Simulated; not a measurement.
# Th4Ga2, r2SCANh: a self-consistent calculation at fixed positions

Program: an electronic-structure code (development build), plane waves with its own PAW datasets. The cell matches entry 1524527 of the Crystallography Open Database, at 1.040 times its volume per atom.

## Input

Lengths are in Å, energies in eV and positions fractional. Keys for the starting density, mixing and convergence are left out.

```yaml
crystal:
  lattice:
    - [0.0, 0.0, 6.027297]
    - [3.789093, -3.789093, 3.013648]
    - [3.789093, 3.789093, -3.013648]
  atoms:
    - { symbol: Th, position: [0.6594, 0.5, 0.8188] }
    - { symbol: Th, position: [0.1594, 0.1812, 0.5] }
    - { symbol: Th, position: [0.3406, 0.5, 0.1812] }
    - { symbol: Th, position: [0.8406, 0.8188, 0.5] }
    - { symbol: Ga, position: [0.25, 0.0, 0.0] }
    - { symbol: Ga, position: [0.75, 0.0, 0.0] }
kpoints:
  mp_grid: { grid: [3, 2, 2], shift: [0, 0, 0] }
magnetization:
  spin_polarized: false
scf:
  occupations: { method: fermi_dirac }
hamiltonian:
  pseudopotentials: { kind: paw }
  xc: r2scanh
basis:
  ecutwfc: 500
```

## Result

The hybrid ran on the mesh above. Its free energy and density were then corrected to a 4×4×4 mesh, by adding the change that an r2SCAN run showed between the two meshes.

- Free energy: -60554.8515 eV per cell, -10092.4752 eV per atom (its zero depends on the PAW datasets)
- Valence electrons: 74
- k-points at the start of the run: 6
- Spin: not polarised

Electrons near each atom are the smooth valence density's integral over a sphere (radii in Å: Th 1.40, Ga 1.40). The spheres may overlap, only waves up to 11 Å⁻¹ are summed, and the values aren't ionic charges.

| Atom | Electrons |
|---|---|
| Th 1 | 8.49 |
| Th 2 | 8.49 |
| Th 3 | 8.49 |
| Th 4 | 8.49 |
| Ga 5 | 12.13 |
| Ga 6 | 12.13 |

Long-wave Fourier components of the smooth valence density, as its integral over the cell times exp(-iG·r), in electrons:

| h k l | d, Å | Re | Im |
|---|---|---|---|
| 0 0 1 | 5.359 | 13.4 | 0.00 |
| 0 1 0 | 5.359 | 13.4 | 0.00 |
| 0 1 1 | 3.789 | 11.1 | 0.00 |
| 0 1 -1 | 3.789 | 11.1 | 0.00 |
| 2 1 -1 | 3.014 | -3.54 | 0.00 |
| 1 0 1 | 2.954 | -10.9 | 0.00 |
| 1 0 -2 | 2.954 | 10.9 | 0.00 |
| 1 1 1 | 2.954 | 10.9 | 0.00 |
| 1 1 -2 | 2.954 | -10.9 | 0.00 |
| 1 2 0 | 2.954 | -10.9 | 0.00 |
| 1 2 -1 | 2.954 | 10.9 | 0.00 |
| 1 -1 0 | 2.954 | 10.9 | 0.00 |
| 1 -1 -1 | 2.954 | -10.9 | 0.00 |
| 0 0 2 | 2.679 | 19.0 | 0.00 |

This state isn't known to be the ground state.
